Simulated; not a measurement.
# NiCl2, HSE06: a self-consistent calculation at fixed positions

Program: an electronic-structure code (development build), plane waves with its own PAW datasets. The cell matches entry 5910127 of the Crystallography Open Database, at 1.003 times its volume per atom.

## Input

Lengths are in Å, energies in eV and positions fractional. Keys for the starting density, mixing and convergence are left out.

```yaml
crystal:
  lattice:
    - [0.014174, -1.848264, 2.998435]
    - [1.011006, -1.547304, -2.998435]
    - [5.124918, 1.547304, 2.998435]
  atoms:
    - { symbol: Ni, position: [0.0, 0.0, 0.0], spin: 2.0 }
    - { symbol: Cl, position: [0.75, 0.25, 0.75] }
    - { symbol: Cl, position: [0.25, 0.75, 0.25] }
kpoints:
  mp_grid: { grid: [4, 4, 2], shift: [0, 0, 0] }
magnetization:
  spin_polarized: true
scf:
  occupations: { method: fermi_dirac, width: 0.0529 }
hamiltonian:
  pseudopotentials: { kind: paw }
  xc: hse06
basis:
  ecutwfc: 420
```

## Result

The hybrid ran on the mesh above. Its free energy and density were then corrected to a 6×6×3 mesh, by adding the change that a PBE run showed between the two meshes.

- Free energy: -8001.3692 eV per cell, -2667.1231 eV per atom (its zero depends on the PAW datasets)
- Valence electrons: 32
- k-points at the start of the run: 14
- Spin: collinear
- Total spin moment of the cell: about 2.0 μB

Electrons near each atom are the smooth valence density's integral over a sphere (radii in Å: Ni 1.38, Cl 1.28). The spheres may overlap, only waves up to 11 Å⁻¹ are summed, and the values aren't ionic charges. The spin moments are the program's own, from other spheres that don't overlap.

| Atom | Electrons | Spin moment, μB |
|---|---|---|
| Ni 1 | 17.00 | 1.72 |
| Cl 2 | 6.23 | 0.13 |
| Cl 3 | 6.23 | 0.13 |

Long-wave Fourier components of the smooth valence density, as the integral over the cell of the density times exp(-iG·r), in electrons:

| h k l | d, Å | Re | Im |
|---|---|---|---|
| 0 0 1 | 5.787 | 16.3 | 0.00 |
| 0 1 0 | 3.018 | 13.4 | 0.00 |
| 1 0 0 | 3.018 | 13.4 | 0.00 |
| 1 -1 1 | 2.998 | 13.4 | 0.00 |
| 0 0 2 | 2.894 | 6.58 | 0.00 |
| 0 1 -1 | 2.890 | 6.54 | 0.00 |
| 1 0 1 | 2.890 | 6.54 | 0.00 |
| 1 -1 0 | 2.870 | 6.57 | 0.00 |
| 0 1 1 | 2.502 | 17.3 | 0.00 |
| 1 0 -1 | 2.502 | 17.3 | 0.00 |
| 1 -1 2 | 2.494 | 17.2 | 0.00 |
| 0 1 -2 | 2.299 | 11.5 | 0.00 |
| 1 0 2 | 2.299 | 11.5 | 0.00 |
| 1 -1 -1 | 2.287 | 11.5 | 0.00 |

This state isn't known to be the ground state. The atoms' spin moments are those before the correction to the finer mesh.
